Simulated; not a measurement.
# NiF6Sn, PBE: a self-consistent calculation at fixed positions

Program: an electronic-structure code (development build), plane waves with its own PAW datasets. The cell is a known structure type with other elements put in, then strained and with its atoms displaced. It was generated, and needn't be a real material.

## Input

Lengths are in Å, energies in eV and positions fractional. Keys for the starting density, mixing and convergence are left out.

```yaml
crystal:
  lattice:
    - [5.277957, 0.030684, 0.002269]
    - [-2.62812, 1.484165, 4.59274]
    - [2.612405, -4.418094, -0.020169]
  atoms:
    - { symbol: Ni, position: [0.5223, 0.532534, 0.492988], spin: 2.0 }
    - { symbol: F, position: [0.456905, 0.229808, 0.945391] }
    - { symbol: F, position: [0.015685, 0.275376, 0.818302] }
    - { symbol: F, position: [0.796909, 0.28885, 0.465571] }
    - { symbol: F, position: [0.624907, 0.75728, 0.997996] }
    - { symbol: F, position: [0.99308, 0.790987, 0.230992] }
    - { symbol: F, position: [0.209179, 0.76057, 0.551244] }
    - { symbol: Sn, position: [0.080546, 0.074904, 0.024569] }
kpoints:
  mp_grid: { grid: [4, 4, 4], shift: [0.0, 0.0, 0.0] }
magnetization:
  spin_polarized: true
scf:
  occupations: { method: fermi_dirac }
hamiltonian:
  pseudopotentials: { kind: paw }
  xc: pbe
basis:
  ecutwfc: 420
```

## Result

- Free energy: -16709.6484 eV per cell, -2088.7061 eV per atom (its zero depends on the PAW datasets)
- Energy extrapolated to zero smearing: -16709.6421 eV per cell
- Valence electrons: 74
- k-points at the start of the run: 36
- Spin: collinear
- Total spin moment of the cell: about 2.0 μB

Electrons near each atom are the smooth valence density's integral over a sphere (radii in Å: Ni 1.38, F 0.96, Sn 1.40). The spheres may overlap, only waves up to 11 Å⁻¹ are summed, and the values aren't ionic charges. The spin moments are the program's own, from other spheres that don't overlap.

| Atom | Electrons | Spin moment, μB |
|---|---|---|
| Ni 1 | 16.47 | 1.65 |
| F 2 | 6.90 | 0.01 |
| F 3 | 6.65 | 0.04 |
| F 4 | 6.64 | 0.05 |
| F 5 | 6.61 | 0.09 |
| F 6 | 6.67 | 0.05 |
| F 7 | 6.62 | 0.07 |
| Sn 8 | 13.17 | 0.00 |

Long-wave Fourier components of the smooth valence density, as the integral over the cell of the density times exp(-iG·r), in electrons:

| h k l | d, Å | Re | Im |
|---|---|---|---|
| 0 1 0 | 4.587 | -5.18 | -1.35 |
| 1 0 0 | 4.335 | -0.66 | -0.36 |
| 1 -1 1 | 4.292 | 2.86 | -3.55 |
| 0 0 1 | 4.208 | -1.77 | 0.13 |
| 1 -1 0 | 3.791 | 18.4 | -2.21 |
| 1 0 1 | 3.766 | 16.6 | -7.04 |
| 0 1 -1 | 3.743 | 14.7 | -6.08 |
| 1 1 0 | 2.753 | 19.7 | -10.9 |
| 1 -2 1 | 2.741 | 22.1 | 3.12 |
| 0 1 1 | 2.705 | 28.6 | -9.03 |
| 2 -1 1 | 2.639 | 2.42 | -1.50 |
| 1 0 -1 | 2.592 | 7.19 | -0.75 |
| 1 -1 2 | 2.566 | 10.4 | 0.40 |
| 1 -2 0 | 2.350 | -6.61 | -6.97 |

This state isn't known to be the ground state.
